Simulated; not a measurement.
# Lu2Co4, PBEsol +U with spin-orbit coupling: a self-consistent calculation at fixed positions

Program: an electronic-structure code (development build), plane waves with its own PAW datasets. The cell is a known structure type with other elements put in, at an estimated volume. It was generated, and needn't be a real material.

## Input

Lengths are in Å, energies in eV and positions fractional. Keys for the starting density, mixing and convergence are left out.

```yaml
crystal:
  lattice:
    - [0.0, 3.621999, 3.621999]
    - [3.621999, 0.0, 3.621999]
    - [3.621999, 3.621999, 0.0]
  atoms:
    - { symbol: Lu, position: [0.0, 0.0, 0.0] }
    - { symbol: Lu, position: [0.25, 0.25, 0.25] }
    - { symbol: Co, position: [0.625, 0.625, 0.625] }
    - { symbol: Co, position: [0.125, 0.625, 0.625] }
    - { symbol: Co, position: [0.625, 0.625, 0.125] }
    - { symbol: Co, position: [0.625, 0.125, 0.625] }
kpoints:
  mp_grid: { grid: [4, 4, 4], shift: [0.0, 0.0, 0.0] }
magnetization:
  noncollinear: true
  spin_orbit: true
scf:
  occupations: { method: fermi_dirac, width: 0.0158 }
hamiltonian:
  pseudopotentials: { kind: paw_fr }
  xc: pbesol
  hubbard:
    projectors: all-electron-ortho-atomic
    sites: [{ species: Lu, l: f, u_eff: 6.4 }]
basis:
  ecutwfc: 420
```

## Result

- Free energy: -49630.2689 eV per cell, -8271.7115 eV per atom (its zero depends on the PAW datasets)
- Energy extrapolated to zero smearing: -49630.2639 eV per cell
- Valence electrons: 118
- k-points at the start of the run: 8
- Spin: spinor wavefunctions, with every site's spin moment under 0.01 μB

Electrons near each atom are the smooth valence density's integral over a sphere (radii in Å: Lu 1.40, Co 1.39). The spheres may overlap, only waves up to 11 Å⁻¹ are summed, and the values aren't ionic charges.

| Atom | Electrons |
|---|---|
| Lu 1 | 23.05 |
| Lu 2 | 23.05 |
| Co 3 | 16.73 |
| Co 4 | 16.73 |
| Co 5 | 16.73 |
| Co 6 | 16.73 |

Eigenvalues of the Hubbard occupation matrices (spin and orbital together):

- Lu 1 4f: 1.00 1.00 1.00 1.00 1.00 1.00 1.00 1.00 1.00 1.00 1.00 1.00 1.00 1.00
- Lu 2 4f: 1.00 1.00 1.00 1.00 1.00 1.00 1.00 1.00 1.00 1.00 1.00 1.00 1.00 1.00

Long-wave Fourier components of the smooth valence density, as its integral over the cell times exp(-iG·r), in electrons:

| h k l | d, Å | Re | Im |
|---|---|---|---|
| 0 1 0 | 4.182 | -0.28 | 0.28 |
| 1 0 0 | 4.182 | -0.28 | 0.28 |
| 1 1 1 | 4.182 | -0.28 | -0.28 |
| 0 0 1 | 4.182 | -0.28 | 0.28 |
| 0 1 -1 | 2.561 | 30.9 | 0.00 |
| 1 0 -1 | 2.561 | 30.9 | 0.00 |
| 1 1 2 | 2.561 | 30.9 | 0.00 |
| 1 2 1 | 2.561 | 30.9 | 0.00 |
| 1 -1 0 | 2.561 | 30.9 | 0.00 |
| 2 1 1 | 2.561 | 30.9 | 0.00 |
| 2 2 1 | 2.184 | 28.2 | -28.2 |
| 0 2 1 | 2.184 | 28.2 | 28.2 |
| 1 2 0 | 2.184 | 28.2 | 28.2 |
| 1 2 2 | 2.184 | 28.2 | -28.2 |

A later search on this cell and these settings reached a state 61 meV per atom lower, so the state above isn't the ground state.
